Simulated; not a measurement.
# C2NH7, PBE: a self-consistent calculation at fixed positions

Program: an electronic-structure code (development build), plane waves with its own PAW datasets. The system is an isolated atom, molecule or cluster in a periodic box.

## Input

Lengths are in Å, energies in eV and positions fractional. Keys for the starting density, mixing and convergence are left out.

```yaml
crystal:
  lattice:
    - [12.813134, 0.0, 0.0]
    - [0.0, 11.984442, 0.0]
    - [0.0, 0.0, 12.256118]
  atoms:
    - { symbol: C, position: [0.558834713, 0.453816724, 0.556967259], spin: 0.3333 }
    - { symbol: "N", position: [0.510507669, 0.550921517, 0.523655291], spin: 0.3333 }
    - { symbol: C, position: [0.422155872, 0.503764159, 0.451567116], spin: 0.3333 }
    - { symbol: H, position: [0.596956336, 0.410487641, 0.489168435] }
    - { symbol: H, position: [0.625469575, 0.48701623, 0.613634675] }
    - { symbol: H, position: [0.511268332, 0.411905544, 0.609651006] }
    - { symbol: H, position: [0.552768067, 0.589512359, 0.474841794] }
    - { symbol: H, position: [0.379614298, 0.577228261, 0.423505351] }
    - { symbol: H, position: [0.456605127, 0.469735912, 0.386365325] }
    - { symbol: H, position: [0.374530425, 0.453762402, 0.494385595] }
kpoints:
  mp_grid: { grid: [1, 1, 1], shift: [0.0, 0.0, 0.0] }
magnetization:
  spin_polarized: true
scf:
  occupations: { method: fermi_dirac }
hamiltonian:
  pseudopotentials: { kind: paw }
  xc: pbe
basis:
  ecutwfc: 420
total_charge: 1
```

## Result

- Free energy: -989.7960 eV per cell, -98.9796 eV per atom (its zero depends on the PAW datasets)
- Energy extrapolated to zero smearing: -989.7957 eV per cell
- Valence electrons: 19
- k-points at the start of the run: 1
- Spin: collinear
- Total spin moment of the cell: about 1.0 μB

Electrons near each atom are the smooth valence density's integral over a sphere (radii in Å: C 1.06, N 1.02, H 0.66). The spheres may overlap, only waves up to 11 Å⁻¹ are summed, and the values aren't ionic charges. The spin moments are the program's own, from other spheres that don't overlap.

| Atom | Electrons | Spin moment, μB |
|---|---|---|
| C 1 | 4.88 | 0.01 |
| N 2 | 5.39 | 0.16 |
| C 3 | 4.76 | 0.01 |
| H 4 | 0.82 | 0.05 |
| H 5 | 0.77 | 0.03 |
| H 6 | 0.96 | 0.00 |
| H 7 | 1.13 | 0.01 |
| H 8 | 0.87 | 0.00 |
| H 9 | 0.98 | 0.02 |
| H 10 | 0.98 | 0.00 |

Long-wave Fourier components of the smooth valence density, as its integral over the cell times exp(-iG·r), in electrons:

| h k l | d, Å | Re | Im |
|---|---|---|---|
| 1 0 0 | 12.813 | -16.8 | -0.17 |
| 0 0 1 | 12.256 | -17.3 | 0.85 |
| 0 1 0 | 11.984 | -17.5 | -0.09 |
| 1 0 1 | 8.857 | 13.5 | -0.65 |
| 1 0 -1 | 8.857 | 17.2 | 1.07 |
| 1 1 0 | 8.753 | 16.2 | 0.23 |
| 1 -1 0 | 8.753 | 14.9 | 0.27 |
| 0 1 1 | 8.569 | 16.6 | -0.80 |
| 0 1 -1 | 8.569 | 15.4 | 0.67 |
| 1 1 1 | 7.123 | -13.5 | 0.69 |
| 1 1 -1 | 7.123 | -15.9 | -0.93 |
| 1 -1 1 | 7.123 | -11.4 | 0.19 |
| 1 -1 -1 | 7.123 | -15.9 | -1.12 |
| 2 0 0 | 6.407 | 11.5 | -0.05 |

This state isn't known to be the ground state.
